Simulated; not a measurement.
# CuMn3N, a composed functional: a self-consistent calculation at fixed positions

Program: an electronic-structure code (development build), plane waves with its own PAW datasets. The cell is a known structure type with other elements put in, then strained and with its atoms displaced. It was generated, and needn't be a real material.

## Input

Lengths are in Å, energies in eV and positions fractional. Keys for the starting density, mixing and convergence are left out.

```yaml
crystal:
  lattice:
    - [3.800675, 0.009568, -0.003524]
    - [0.009568, 3.817154, -0.001363]
    - [-0.003524, -0.001363, 3.82665]
  atoms:
    - { symbol: Cu, position: [0.997876, 0.001567, 0.004928], spin: 1.0 }
    - { symbol: Mn, position: [0.993705, 0.504592, 0.492458], spin: 4.5 }
    - { symbol: Mn, position: [0.488269, 0.005266, 0.485822], spin: 4.5 }
    - { symbol: Mn, position: [0.507162, 0.495251, 0.005454], spin: 4.5 }
    - { symbol: "N", position: [0.490506, 0.500041, 0.507028] }
kpoints:
  mp_grid: { grid: [5, 5, 5], shift: [0, 0, 0] }
magnetization:
  spin_polarized: true
scf:
  occupations: { method: fermi_dirac }
hamiltonian:
  pseudopotentials: { kind: paw }
  xc:
    exchange: pbe
    correlation: pbe
    exx: { coeff: 0.255, omega: 0.124 }
basis:
  ecutwfc: 420
```

## Result

- Free energy: -18702.5483 eV per cell, -3740.5097 eV per atom (its zero depends on the PAW datasets)
- Energy extrapolated to zero smearing: -18702.5428 eV per cell
- Valence electrons: 69
- k-points at the start of the run: 63
- Spin: collinear
- Total spin moment of the cell: about 11.0 μB

Electrons near each atom are the smooth valence density's integral over a sphere (radii in Å: Cu 1.40, Mn 1.40, N 1.02). The spheres may overlap, only waves up to 11 Å⁻¹ are summed, and the values aren't ionic charges. The spin moments are the program's own, from other spheres that don't overlap.

| Atom | Electrons | Spin moment, μB |
|---|---|---|
| Cu 1 | 18.81 | 0.02 |
| Mn 2 | 15.14 | 3.24 |
| Mn 3 | 15.11 | 3.25 |
| Mn 4 | 15.10 | 3.27 |
| N 5 | 5.41 | -0.07 |

Long-wave Fourier components of the smooth valence density, as its integral over the cell times exp(-iG·r), in electrons:

| h k l | d, Å | Re | Im |
|---|---|---|---|
| 0 0 1 | 3.827 | 0.46 | -2.34 |
| 0 1 0 | 3.817 | 0.41 | -0.56 |
| 1 0 0 | 3.801 | 0.46 | 0.11 |
| 0 1 -1 | 2.703 | 7.35 | 0.26 |
| 0 1 1 | 2.701 | 7.28 | -1.03 |
| 1 1 0 | 2.700 | 7.28 | -0.41 |
| 1 0 -1 | 2.699 | 7.25 | 0.98 |
| 1 0 1 | 2.694 | 7.21 | 1.29 |
| 1 -1 0 | 2.687 | 7.31 | -1.90 |
| 1 1 -1 | 2.208 | 34.5 | -0.38 |
| 1 1 1 | 2.204 | 34.3 | 0.76 |
| 1 -1 -1 | 2.200 | 34.4 | 0.39 |
| 1 -1 1 | 2.198 | 34.1 | 1.52 |
| 0 0 2 | 1.913 | 34.3 | 0.59 |

This state isn't known to be the ground state.
